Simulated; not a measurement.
# Co2O4H4, r2SCAN +U: a self-consistent calculation at fixed positions

Program: an electronic-structure code (development build), plane waves with its own PAW datasets. The cell matches entry 1548810 of the Crystallography Open Database, at 0.976 times its volume per atom.

## Input

Lengths are in Å, energies in eV and positions fractional. Keys for the starting density, mixing and convergence are left out.

```yaml
crystal:
  lattice:
    - [1.57997386, 2.73659804, 0.0]
    - [4.73992158, -2.73659804, 0.0]
    - [0.0, 0.0, 4.6149519]
  atoms:
    - { symbol: Co, position: [0.0, 0.0, 0.0], spin: 3.0 }
    - { symbol: Co, position: [0.5, 0.5, 0.0], spin: 3.0 }
    - { symbol: O, position: [0.0, 0.3333, 0.2246], spin: 0.0 }
    - { symbol: O, position: [0.5, 0.8333, 0.2246], spin: 0.0 }
    - { symbol: O, position: [0.0, 0.6667, 0.7754], spin: 0.0 }
    - { symbol: O, position: [0.5, 0.1667, 0.7754], spin: 0.0 }
    - { symbol: H, position: [0.0, 0.3333, 0.429], spin: 0.0 }
    - { symbol: H, position: [0.5, 0.8333, 0.429], spin: 0.0 }
    - { symbol: H, position: [0.0, 0.6667, 0.571], spin: 0.0 }
    - { symbol: H, position: [0.5, 0.1667, 0.571], spin: 0.0 }
kpoints:
  mp_grid: { grid: [6, 4, 4], shift: [0.0, 0.0, 0.5] }
magnetization:
  spin_polarized: true
scf:
  occupations: { method: fermi_dirac }
hamiltonian:
  pseudopotentials: { kind: paw }
  xc: r2scan
  hubbard:
    projectors: all-electron-ortho-atomic
    sites: [{ species: Co, l: d, u_eff: 2.95 }]
basis:
  ecutwfc: 500
```

## Result

- Free energy: -12600.4977 eV per cell, -1260.0498 eV per atom (its zero depends on the PAW datasets)
- Energy extrapolated to zero smearing: -12600.4977 eV per cell
- Valence electrons: 62
- k-points at the start of the run: 48 (the crystal's symmetry wasn't imposed)
- Spin: collinear
- Total spin moment of the cell: about 6.0 μB

Electrons near each atom are the smooth valence density's integral over a sphere (radii in Å: Co 1.39, O 0.95, H 0.66). The spheres may overlap, only waves up to 11 Å⁻¹ are summed, and the values aren't ionic charges. The spin moments are the program's own, from other spheres that don't overlap.

| Atom | Electrons | Spin moment, μB |
|---|---|---|
| Co 1 | 16.46 | 2.65 |
| Co 2 | 16.46 | 2.65 |
| O 3 | 5.94 | 0.04 |
| O 4 | 5.94 | 0.04 |
| O 5 | 5.94 | 0.04 |
| O 6 | 5.94 | 0.04 |
| H 7 | 1.12 | 0.00 |
| H 8 | 1.12 | 0.00 |
| H 9 | 1.12 | 0.00 |
| H 10 | 1.12 | 0.00 |

Long-wave Fourier components of the smooth valence density, as its integral over the cell times exp(-iG·r), in electrons:

| h k l | d, Å | Re | Im |
|---|---|---|---|
| 0 0 1 | 4.615 | 30.0 | 0.00 |
| 1 -1 0 | 2.737 | 14.3 | 0.00 |
| 0 2 0 | 2.737 | 14.3 | 0.00 |
| 1 1 0 | 2.737 | 14.4 | 0.00 |
| 1 -1 1 | 2.354 | 34.6 | 0.00 |
| 1 -1 -1 | 2.354 | 7.85 | 0.00 |
| 0 2 1 | 2.354 | 34.6 | 0.00 |
| 0 2 -1 | 2.354 | 7.86 | 0.00 |
| 1 1 1 | 2.354 | 7.98 | 0.00 |
| 1 1 -1 | 2.354 | 34.6 | 0.00 |
| 0 0 2 | 2.308 | 8.17 | 0.00 |
| 1 -1 2 | 1.764 | 23.6 | 0.00 |
| 1 -1 -2 | 1.764 | 19.7 | 0.00 |
| 0 2 2 | 1.764 | 23.6 | 0.00 |

This state isn't known to be the ground state.
